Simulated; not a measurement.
# B4O2, PBE: a self-consistent calculation at fixed positions

Program: an electronic-structure code (development build), plane waves with its own PAW datasets. The cell is strained, with displaced atoms. It was generated, and needn't be a real material.

## Input

Lengths are in Å, energies in eV and positions fractional. Keys for the starting density, mixing and convergence are left out.

```yaml
crystal:
  lattice:
    - [2.895344, -0.077772, -0.023312]
    - [-1.515025, 2.591447, -0.032476]
    - [-0.057101, -0.124821, 7.2299]
  atoms:
    - { symbol: B, position: [0.99979, 0.988996, 0.390786] }
    - { symbol: B, position: [0.018546, 0.974827, 0.598773] }
    - { symbol: B, position: [0.746003, 0.372834, 0.041475] }
    - { symbol: B, position: [0.283547, 0.594408, 0.970607] }
    - { symbol: O, position: [0.69149, 0.401244, 0.307525] }
    - { symbol: O, position: [0.427773, 0.720142, 0.68875] }
kpoints:
  mp_grid: { grid: [7, 7, 3], shift: [0.0, 0.0, 0.0] }
magnetization:
  spin_polarized: false
scf:
  occupations: { method: fermi_dirac }
  lower_state_search: "off"
hamiltonian:
  pseudopotentials: { kind: paw }
  xc: pbe
basis:
  ecutwfc: 420
```

## Result

- Free energy: -1752.4360 eV per cell, -292.0727 eV per atom (its zero depends on the PAW datasets)
- Energy extrapolated to zero smearing: -1752.4064 eV per cell
- Valence electrons: 24
- k-points at the start of the run: 74
- Spin: not polarised

Electrons near each atom are the smooth valence density's integral over a sphere (radii in Å: B 1.15, O 0.95). The spheres may overlap, only waves up to 11 Å⁻¹ are summed, and the values aren't ionic charges.

| Atom | Electrons |
|---|---|
| B 1 | 3.20 |
| B 2 | 3.14 |
| B 3 | 3.13 |
| B 4 | 3.07 |
| O 5 | 5.64 |
| O 6 | 5.61 |

Long-wave Fourier components of the smooth valence density, as its integral over the cell times exp(-iG·r), in electrons:

| h k l | d, Å | Re | Im |
|---|---|---|---|
| 0 0 1 | 7.226 | -3.00 | -0.37 |
| 0 0 2 | 3.613 | -2.62 | -0.34 |
| 1 -1 0 | 2.575 | -1.17 | -0.09 |
| 0 1 0 | 2.549 | -3.53 | 1.58 |
| 1 0 0 | 2.459 | -3.07 | 1.78 |
| 0 1 -1 | 2.430 | 4.10 | -3.08 |
| 1 -1 1 | 2.428 | -8.46 | 0.32 |
| 1 -1 -1 | 2.424 | 5.18 | 0.35 |
| 0 0 3 | 2.409 | 8.43 | 0.03 |
| 0 1 1 | 2.377 | -6.88 | 1.26 |
| 1 0 -1 | 2.351 | -4.59 | 1.39 |
| 1 0 1 | 2.306 | 5.07 | -2.33 |
| 0 1 -2 | 2.118 | -1.26 | 0.34 |
| 1 -1 2 | 2.099 | 5.01 | 0.39 |

This state isn't known to be the ground state.
